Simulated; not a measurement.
# NiCl2, r2SCAN: a self-consistent calculation at fixed positions

Program: an electronic-structure code (development build), plane waves with its own PAW datasets. The cell is a known structure type with other elements put in, at an estimated volume. It was generated, and needn't be a real material.

## Input

Lengths are in Å, energies in eV and positions fractional. Keys for the starting density, mixing and convergence are left out.

```yaml
crystal:
  lattice:
    - [3.492283, 0.0, 0.0]
    - [-1.746141, 3.024411, 0.0]
    - [-1.746141, 1.008137, 5.7343]
  atoms:
    - { symbol: Ni, position: [0.0, 0.0, 0.0] }
    - { symbol: Cl, position: [0.255, 0.745, 0.765] }
    - { symbol: Cl, position: [0.745, 0.255, 0.235] }
kpoints:
  mp_grid: { grid: [6, 6, 3], shift: [0.0, 0.0, 0.5] }
magnetization:
  spin_polarized: false
scf:
  occupations: { method: fermi_dirac }
  lower_state_search: "off"
hamiltonian:
  pseudopotentials: { kind: paw }
  xc: r2scan
basis:
  ecutwfc: 500
```

## Result

- Free energy: -8014.1552 eV per cell, -2671.3851 eV per atom (its zero depends on the PAW datasets)
- Energy extrapolated to zero smearing: -8014.0461 eV per cell
- Valence electrons: 32
- k-points at the start of the run: 34
- Spin: not polarised

Electrons near each atom are the smooth valence density's integral over a sphere (radii in Å: Ni 1.38, Cl 1.28). The spheres may overlap, only waves up to 11 Å⁻¹ are summed, and the values aren't ionic charges.

| Atom | Electrons |
|---|---|
| Ni 1 | 17.33 |
| Cl 2 | 6.21 |
| Cl 3 | 6.21 |

Long-wave Fourier components of the smooth valence density, as its integral over the cell times exp(-iG·r), in electrons:

| h k l | d, Å | Re | Im |
|---|---|---|---|
| 0 0 1 | 5.734 | 17.4 | 0.00 |
| 0 1 0 | 2.979 | 13.2 | 0.00 |
| 1 0 0 | 2.979 | 13.2 | 0.00 |
| 1 -1 -1 | 2.979 | 13.2 | 0.00 |
| 0 0 2 | 2.867 | 6.91 | 0.00 |
| 0 1 1 | 2.853 | 6.77 | 0.00 |
| 1 0 -1 | 2.853 | 6.77 | 0.00 |
| 1 -1 0 | 2.853 | 6.77 | 0.00 |
| 0 1 -1 | 2.474 | 17.1 | 0.00 |
| 1 0 1 | 2.474 | 17.1 | 0.00 |
| 1 -1 -2 | 2.474 | 17.1 | 0.00 |
| 0 1 2 | 2.272 | 10.9 | 0.00 |
| 1 0 -2 | 2.272 | 10.9 | 0.00 |
| 1 -1 1 | 2.272 | 10.9 | 0.00 |

This state isn't known to be the ground state.
